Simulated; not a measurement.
# I6Cs2Te, a composed functional: a self-consistent calculation at fixed positions

Program: an electronic-structure code (development build), plane waves with its own PAW datasets. The cell is a known structure type with other elements put in, at an estimated volume, with no exact symmetry. It was generated, and needn't be a real material.

## Input

Lengths are in Å, energies in eV and positions fractional. Keys for the starting density, mixing and convergence are left out.

```yaml
crystal:
  lattice:
    - [-0.03523255, 5.79434224, 6.0057608]
    - [5.53137262, 0.18850113, 5.78202711]
    - [5.76439568, 5.80363161, -0.04452193]
  atoms:
    - { symbol: I, position: [0.76475, 0.211542, 0.275796] }
    - { symbol: I, position: [0.242226, 0.731292, 0.263689] }
    - { symbol: I, position: [0.261153, 0.751823, 0.709598] }
    - { symbol: I, position: [0.761253, 0.244884, 0.723862] }
    - { symbol: I, position: [0.233811, 0.249672, 0.744229] }
    - { symbol: I, position: [0.726632, 0.758578, 0.267157] }
    - { symbol: Cs, position: [0.216898, 0.24342, 0.253334] }
    - { symbol: Cs, position: [0.723852, 0.779455, 0.752285] }
    - { symbol: Te, position: [0.99031, 0.009421, 0.005838] }
kpoints:
  mp_grid: { grid: [3, 3, 3], shift: [0.5, 0.5, 0.5] }
magnetization:
  spin_polarized: false
scf:
  occupations: { method: fermi_dirac, width: 0.0273 }
  lower_state_search: "off"
hamiltonian:
  pseudopotentials: { kind: paw }
  xc: { exchange: r2scan, correlation: pbe }
basis:
  ecutwfc: 500
```

## Result

- Free energy: -63538.7964 eV per cell, -7059.8663 eV per atom (its zero depends on the PAW datasets)
- Energy extrapolated to zero smearing: -63538.7964 eV per cell
- Valence electrons: 136
- k-points at the start of the run: 14
- Spin: not polarised

Electrons near each atom are the smooth valence density's integral over a sphere (radii in Å: I 1.40, Cs 1.40, Te 1.40). The spheres may overlap, only waves up to 11 Å⁻¹ are summed, and the values aren't ionic charges.

| Atom | Electrons |
|---|---|
| I 1 | 15.13 |
| I 2 | 15.09 |
| I 3 | 15.09 |
| I 4 | 15.10 |
| I 5 | 15.10 |
| I 6 | 15.09 |
| Cs 7 | 6.69 |
| Cs 8 | 6.68 |
| Te 9 | 13.84 |

Long-wave Fourier components of the smooth valence density, as the integral over the cell of the density times exp(-iG·r), in electrons:

| h k l | d, Å | Re | Im |
|---|---|---|---|
| 0 0 1 | 6.761 | 1.67 | -0.78 |
| 1 0 0 | 6.736 | 15.7 | 0.69 |
| 1 1 1 | 6.691 | 10.9 | -0.59 |
| 0 1 0 | 6.402 | 18.5 | -0.41 |
| 1 1 0 | 5.909 | 29.6 | -1.49 |
| 1 0 1 | 5.700 | 28.8 | -1.06 |
| 0 1 1 | 5.658 | 29.5 | -3.27 |
| 1 0 -1 | 4.187 | -3.97 | 0.99 |
| 2 1 1 | 4.170 | -4.35 | -4.12 |
| 1 1 2 | 4.090 | -3.05 | -5.99 |
| 0 1 -1 | 4.038 | -5.57 | -0.28 |
| 1 2 1 | 3.994 | -4.49 | -2.15 |
| 1 -1 0 | 3.946 | -4.36 | 14.2 |
| 2 1 0 | 3.605 | 11.1 | 0.62 |

This state isn't known to be the ground state.
